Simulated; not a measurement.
# P2Ti, PBE: a self-consistent calculation at fixed positions

Program: an electronic-structure code (development build), plane waves with its own PAW datasets. The cell is a known structure type with other elements put in, then strained and with its atoms displaced. It was generated, and needn't be a real material.

## Input

Lengths are in Å, energies in eV and positions fractional. Keys for the starting density, mixing and convergence are left out.

```yaml
crystal:
  lattice:
    - [-0.00283, 2.642458, 2.707374]
    - [2.661768, -0.000235, 2.704779]
    - [2.663476, 2.641571, -0.001943]
  atoms:
    - { symbol: P, position: [0.199051, 0.271317, 0.240575] }
    - { symbol: P, position: [0.753529, 0.728921, 0.741268] }
    - { symbol: Ti, position: [0.994188, 0.987138, 0.001512] }
kpoints:
  mp_grid: { grid: [6, 6, 6], shift: [0.5, 0.0, 0.5] }
magnetization:
  spin_polarized: false
scf:
  occupations: { method: methfessel_paxton, width: 0.0525 }
  lower_state_search: "off"
hamiltonian:
  pseudopotentials: { kind: paw }
  xc: pbe
basis:
  ecutwfc: 420
```

## Result

- Free energy: -4009.7121 eV per cell, -1336.5707 eV per atom (its zero depends on the PAW datasets)
- Energy extrapolated to zero smearing: -4009.7121 eV per cell
- Valence electrons: 22
- k-points at the start of the run: 108
- Spin: not polarised

Electrons near each atom are the smooth valence density's integral over a sphere (radii in Å: P 1.39, Ti 1.40). The spheres may overlap, only waves up to 11 Å⁻¹ are summed, and the values aren't ionic charges.

| Atom | Electrons |
|---|---|
| P 1 | 5.23 |
| P 2 | 5.21 |
| Ti 3 | 12.28 |

Long-wave Fourier components of the smooth valence density, as its integral over the cell times exp(-iG·r), in electrons:

| h k l | d, Å | Re | Im |
|---|---|---|---|
| 1 0 0 | 3.086 | 8.28 | 0.36 |
| 0 0 1 | 3.085 | 7.62 | -0.08 |
| 0 1 0 | 3.082 | 7.07 | 0.63 |
| 1 1 1 | 3.082 | 7.41 | 0.77 |
| 1 1 0 | 2.707 | 3.96 | 0.37 |
| 0 1 1 | 2.664 | 4.00 | 0.33 |
| 1 0 1 | 2.642 | 4.10 | -0.40 |
| 1 0 -1 | 1.900 | 5.00 | 0.26 |
| 1 2 1 | 1.897 | 4.74 | 0.91 |
| 2 1 1 | 1.891 | 4.85 | 0.81 |
| 0 1 -1 | 1.891 | 4.79 | 0.37 |
| 1 -1 0 | 1.876 | 4.80 | -0.13 |
| 1 1 2 | 1.876 | 4.74 | 0.54 |
| 2 1 0 | 1.627 | 3.47 | 0.57 |

This state isn't known to be the ground state.
